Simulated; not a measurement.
# Li4Si2Ba2, a composed functional: a self-consistent calculation at fixed positions

Program: an electronic-structure code (development build), plane waves with its own PAW datasets. The cell is strained, with displaced atoms. It was generated, and needn't be a real material.

## Input

Lengths are in Å, energies in eV and positions fractional. Keys for the starting density, mixing and convergence are left out.

```yaml
crystal:
  lattice:
    - [4.680835, -0.009212, 0.00534]
    - [-0.013118, 6.637289, -0.00645]
    - [0.007041, -0.005972, 6.140513]
  atoms:
    - { symbol: Li, position: [0.986326, 0.248637, 0.622703] }
    - { symbol: Li, position: [0.987822, 0.762898, 0.589876] }
    - { symbol: Li, position: [0.489794, 0.275532, 0.39757] }
    - { symbol: Li, position: [0.516466, 0.738027, 0.399403] }
    - { symbol: Si, position: [0.029367, 0.516921, 0.312191] }
    - { symbol: Si, position: [0.476852, 0.991519, 0.680232] }
    - { symbol: Ba, position: [0.015727, 0.991343, 0.075494] }
    - { symbol: Ba, position: [0.499943, 0.521842, 0.883942] }
kpoints:
  mp_grid: { grid: [4, 3, 3], shift: [0.5, 0.0, 0.0] }
magnetization:
  spin_polarized: false
scf:
  occupations: { method: fermi_dirac }
  lower_state_search: "off"
hamiltonian:
  pseudopotentials: { kind: paw }
  xc: { exchange: { rpw86: 0.11, pbe: 0.89 }, correlation: pbesol }
basis:
  ecutwfc: 420
```

## Result

- Free energy: -14034.1953 eV per cell, -1754.2744 eV per atom (its zero depends on the PAW datasets)
- Energy extrapolated to zero smearing: -14034.1662 eV per cell
- Valence electrons: 40
- k-points at the start of the run: 18
- Spin: not polarised

Electrons near each atom are the smooth valence density's integral over a sphere (radii in Å: Li 1.40, Si 1.40, Ba 1.40). The spheres may overlap, only waves up to 11 Å⁻¹ are summed, and the values aren't ionic charges.

| Atom | Electrons |
|---|---|
| Li 1 | 2.67 |
| Li 2 | 2.84 |
| Li 3 | 2.69 |
| Li 4 | 2.82 |
| Si 5 | 3.13 |
| Si 6 | 3.16 |
| Ba 7 | 7.38 |
| Ba 8 | 7.38 |

Long-wave Fourier components of the smooth valence density, as the integral over the cell of the density times exp(-iG·r), in electrons:

| h k l | d, Å | Re | Im |
|---|---|---|---|
| 0 1 0 | 6.637 | -0.30 | 2.04 |
| 0 0 1 | 6.141 | 1.34 | 1.59 |
| 1 0 0 | 4.681 | -0.04 | -1.01 |
| 0 1 -1 | 4.512 | 0.93 | 1.88 |
| 0 1 1 | 4.503 | 1.13 | -1.12 |
| 1 -1 0 | 3.832 | 6.83 | -0.06 |
| 1 1 0 | 3.818 | 6.30 | -0.70 |
| 1 0 1 | 3.727 | 0.39 | -4.37 |
| 1 0 -1 | 3.719 | 1.27 | 3.32 |
| 0 2 0 | 3.319 | 3.18 | -0.20 |
| 1 -1 1 | 3.256 | 5.97 | 0.50 |
| 1 -1 -1 | 3.247 | 7.38 | -0.33 |
| 1 1 1 | 3.244 | 8.40 | -0.01 |
| 1 1 -1 | 3.241 | 5.98 | -1.64 |

This state isn't known to be the ground state.
